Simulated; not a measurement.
# Pt3BiPr, r2SCAN: a self-consistent calculation at fixed positions

Program: an electronic-structure code (development build), plane waves with its own PAW datasets. The cell is disordered. It was generated, and needn't be a real material.

## Input

Lengths are in Å, energies in eV and positions fractional. Keys for the starting density, mixing and convergence are left out.

```yaml
crystal:
  lattice:
    - [4.61103, -0.880622, 0.736169]
    - [-0.831538, 4.338204, -1.120671]
    - [0.087462, 0.784425, 5.297211]
  atoms:
    - { symbol: Pt, position: [0.16686, 0.062968, 0.858202] }
    - { symbol: Pt, position: [0.024743, 0.381199, 0.224028] }
    - { symbol: Bi, position: [0.667604, 0.590856, 0.017957] }
    - { symbol: Pr, position: [0.383094, 0.025204, 0.330852] }
    - { symbol: Pt, position: [0.681971, 0.061878, 0.773056] }
kpoints:
  mp_grid: { grid: [4, 4, 4], shift: [0.0, 0.5, 0.5] }
magnetization:
  spin_polarized: false
scf:
  occupations: { method: fermi_dirac, width: 0.0154 }
  lower_state_search: standard
hamiltonian:
  pseudopotentials: { kind: paw }
  xc: r2scan
basis:
  ecutwfc: 500
```

## Result

- Free energy: -56968.5589 eV per cell, -11393.7118 eV per atom (its zero depends on the PAW datasets)
- Energy extrapolated to zero smearing: -56968.5551 eV per cell
- Valence electrons: 82
- k-points at the start of the run: 32
- Spin: not polarised

Electrons near each atom are the smooth valence density's integral over a sphere (radii in Å: Pt 1.40, Bi 1.40, Pr 1.40). The spheres may overlap, only waves up to 11 Å⁻¹ are summed, and the values aren't ionic charges.

| Atom | Electrons |
|---|---|
| Pt 1 | 17.54 |
| Pt 2 | 17.26 |
| Bi 3 | 13.23 |
| Pr 4 | 10.64 |
| Pt 5 | 17.42 |

Long-wave Fourier components of the smooth valence density, as its integral over the cell times exp(-iG·r), in electrons:

| h k l | d, Å | Re | Im |
|---|---|---|---|
| 0 0 1 | 5.293 | 21.3 | 2.19 |
| 1 0 0 | 4.346 | 3.57 | 2.10 |
| 0 1 0 | 4.187 | 14.5 | -15.5 |
| 1 -1 0 | 3.836 | -3.38 | 0.94 |
| 1 0 1 | 3.555 | -4.80 | -2.74 |
| 0 1 -1 | 3.377 | -2.92 | -23.3 |
| 1 -1 1 | 3.351 | 15.2 | 5.22 |
| 0 1 1 | 3.197 | -3.38 | 23.1 |
| 1 0 -1 | 3.192 | 9.78 | 11.2 |
| 1 -1 -1 | 2.908 | 9.42 | -10.7 |
| 0 0 2 | 2.647 | -16.1 | 11.3 |
| 1 1 0 | 2.565 | -10.9 | -13.9 |
| 1 0 2 | 2.379 | 0.98 | 0.58 |
| 1 -1 2 | 2.347 | 22.4 | -8.37 |

This state isn't known to be the ground state.
